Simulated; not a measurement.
# ZnAgF3Pd4N2, LDA: a self-consistent calculation at fixed positions

Program: an electronic-structure code (development build), plane waves with its own PAW datasets. The cell is a stack of two films. It was generated, and needn't be a real material.

## Input

Lengths are in Å, energies in eV and positions fractional. Keys for the starting density, mixing and convergence are left out.

```yaml
crystal:
  lattice:
    - [4.342024, 0.002411, -0.020238]
    - [0.002736, 4.933549, 0.014305]
    - [-0.033915, 0.021128, 7.318093]
  atoms:
    - { symbol: Zn, position: [0.492846, 0.517636, 0.298021] }
    - { symbol: Ag, position: [0.988861, 0.022714, 0.099028] }
    - { symbol: F, position: [0.487729, 0.519359, 0.1041] }
    - { symbol: F, position: [0.493629, 0.013397, 0.298568] }
    - { symbol: F, position: [0.989175, 0.52356, 0.296578] }
    - { symbol: Pd, position: [0.617744, 0.262005, 0.534487], spin: 1.0 }
    - { symbol: Pd, position: [0.128237, 0.01196, 0.699053], spin: 1.0 }
    - { symbol: Pd, position: [0.109661, 0.518573, 0.704371], spin: 1.0 }
    - { symbol: Pd, position: [0.605076, 0.763576, 0.535037], spin: 1.0 }
    - { symbol: "N", position: [0.363122, 0.750192, 0.854819] }
    - { symbol: "N", position: [0.858156, 0.2528, 0.857442] }
kpoints:
  mp_grid: { grid: [4, 4, 3], shift: [0.5, 0.5, 0.0] }
magnetization:
  spin_polarized: true
scf:
  occupations: { method: gaussian, width: 0.0385 }
hamiltonian:
  pseudopotentials: { kind: paw }
  xc: lda
basis:
  ecutwfc: 420
```

## Result

- Free energy: -41197.7500 eV per cell, -3745.2500 eV per atom (its zero depends on the PAW datasets)
- Energy extrapolated to zero smearing: -41197.7464 eV per cell
- Valence electrons: 134
- k-points at the start of the run: 24
- Spin: collinear, with every site's spin moment under 0.01 μB

Electrons near each atom are the smooth valence density's integral over a sphere (radii in Å: Zn 1.40, Ag 1.40, F 0.96, Pd 1.40, N 1.02). The spheres may overlap, only waves up to 11 Å⁻¹ are summed, and the values aren't ionic charges.

| Atom | Electrons |
|---|---|
| Zn 1 | 14.36 |
| Ag 2 | 17.78 |
| F 3 | 7.03 |
| F 4 | 6.63 |
| F 5 | 6.62 |
| Pd 6 | 17.54 |
| Pd 7 | 17.67 |
| Pd 8 | 17.68 |
| Pd 9 | 17.57 |
| N 10 | 4.53 |
| N 11 | 4.53 |

Long-wave Fourier components of the smooth valence density, as its integral over the cell times exp(-iG·r), in electrons:

| h k l | d, Å | Re | Im |
|---|---|---|---|
| 0 0 1 | 7.318 | -24.1 | 8.31 |
| 0 1 0 | 4.934 | -0.64 | 0.61 |
| 1 0 0 | 4.342 | -1.90 | -0.47 |
| 0 1 1 | 4.102 | 9.36 | 2.42 |
| 0 1 -1 | 4.080 | 9.40 | -5.96 |
| 1 0 -1 | 3.749 | 10.4 | -28.9 |
| 1 0 1 | 3.719 | 37.2 | 7.40 |
| 0 0 2 | 3.659 | -10.4 | -26.3 |
| 1 1 0 | 3.261 | 21.6 | -6.80 |
| 1 -1 0 | 3.257 | 8.77 | 6.75 |
| 1 -1 -1 | 2.988 | 12.9 | 19.0 |
| 1 1 -1 | 2.982 | 14.3 | 2.43 |
| 1 1 1 | 2.975 | 20.7 | -7.53 |
| 1 -1 1 | 2.964 | 12.2 | -7.38 |

This state isn't known to be the ground state.
